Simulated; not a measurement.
# Rh4Si4Nb4, r2SCAN with spin-orbit coupling: a self-consistent calculation at fixed positions

Program: an electronic-structure code (development build), plane waves with its own PAW datasets. The cell is strained, with displaced atoms. It was generated, and needn't be a real material.

## Input

Lengths are in Å, energies in eV and positions fractional. Keys for the starting density, mixing and convergence are left out.

```yaml
crystal:
  lattice:
    - [6.49215, 0.001576, 0.031224]
    - [0.000925, 3.841874, -0.002912]
    - [0.035665, -0.005666, 7.400226]
  atoms:
    - { symbol: Rh, position: [0.141386, 0.272242, 0.562361] }
    - { symbol: Rh, position: [0.3289, 0.746108, 0.043046] }
    - { symbol: Rh, position: [0.665579, 0.232057, 0.949435] }
    - { symbol: Rh, position: [0.865878, 0.834, 0.433496] }
    - { symbol: Si, position: [0.787829, 0.263865, 0.623734] }
    - { symbol: Si, position: [0.717078, 0.730204, 0.140378] }
    - { symbol: Si, position: [0.246005, 0.262327, 0.850994] }
    - { symbol: Si, position: [0.264555, 0.761731, 0.398161] }
    - { symbol: Nb, position: [0.038874, 0.16097, 0.173824] }
    - { symbol: Nb, position: [0.485822, 0.810878, 0.667573] }
    - { symbol: Nb, position: [0.531751, 0.170889, 0.34457] }
    - { symbol: Nb, position: [0.988335, 0.779344, 0.819261] }
kpoints:
  mp_grid: { grid: [3, 5, 3], shift: [0.0, 0.0, 0.5] }
magnetization:
  noncollinear: true
  spin_orbit: true
scf:
  occupations: { method: fermi_dirac, width: 0.0564 }
hamiltonian:
  pseudopotentials: { kind: paw_fr }
  xc: r2scan
basis:
  ecutwfc: 500
```

## Result

- Free energy: -46429.8752 eV per cell, -3869.1563 eV per atom (its zero depends on the PAW datasets)
- Energy extrapolated to zero smearing: -46429.8476 eV per cell
- Valence electrons: 136
- k-points at the start of the run: 23
- Spin: spinor wavefunctions, with every site's spin moment under 0.01 μB

Electrons near each atom are the smooth valence density's integral over a sphere (radii in Å: Rh 1.40, Si 1.40, Nb 1.40). The spheres may overlap, only waves up to 11 Å⁻¹ are summed, and the values aren't ionic charges.

| Atom | Electrons |
|---|---|
| Rh 1 | 16.84 |
| Rh 2 | 16.49 |
| Rh 3 | 16.45 |
| Rh 4 | 16.78 |
| Si 5 | 4.10 |
| Si 6 | 3.86 |
| Si 7 | 4.08 |
| Si 8 | 4.04 |
| Nb 9 | 11.27 |
| Nb 10 | 11.34 |
| Nb 11 | 11.47 |
| Nb 12 | 11.35 |

Long-wave Fourier components of the smooth valence density, as the integral over the cell of the density times exp(-iG·r), in electrons:

| h k l | d, Å | Re | Im |
|---|---|---|---|
| 0 0 1 | 7.400 | -1.72 | 1.49 |
| 1 0 0 | 6.492 | 4.58 | -1.51 |
| 1 0 1 | 4.904 | -9.97 | -0.94 |
| 1 0 -1 | 4.857 | -13.3 | -1.09 |
| 0 1 0 | 3.842 | 18.9 | 0.04 |
| 0 0 2 | 3.700 | 20.3 | 1.46 |
| 0 1 -1 | 3.412 | 0.44 | 7.74 |
| 0 1 1 | 3.408 | -8.81 | -3.55 |
| 1 1 0 | 3.307 | 4.87 | 6.02 |
| 1 -1 0 | 3.306 | -2.39 | 6.65 |
| 2 0 0 | 3.246 | 7.11 | -3.93 |
| 1 0 2 | 3.228 | -23.7 | -1.81 |
| 1 0 -2 | 3.201 | 20.5 | -0.19 |
| 1 -1 1 | 3.025 | -25.5 | -9.07 |

This state isn't known to be the ground state.
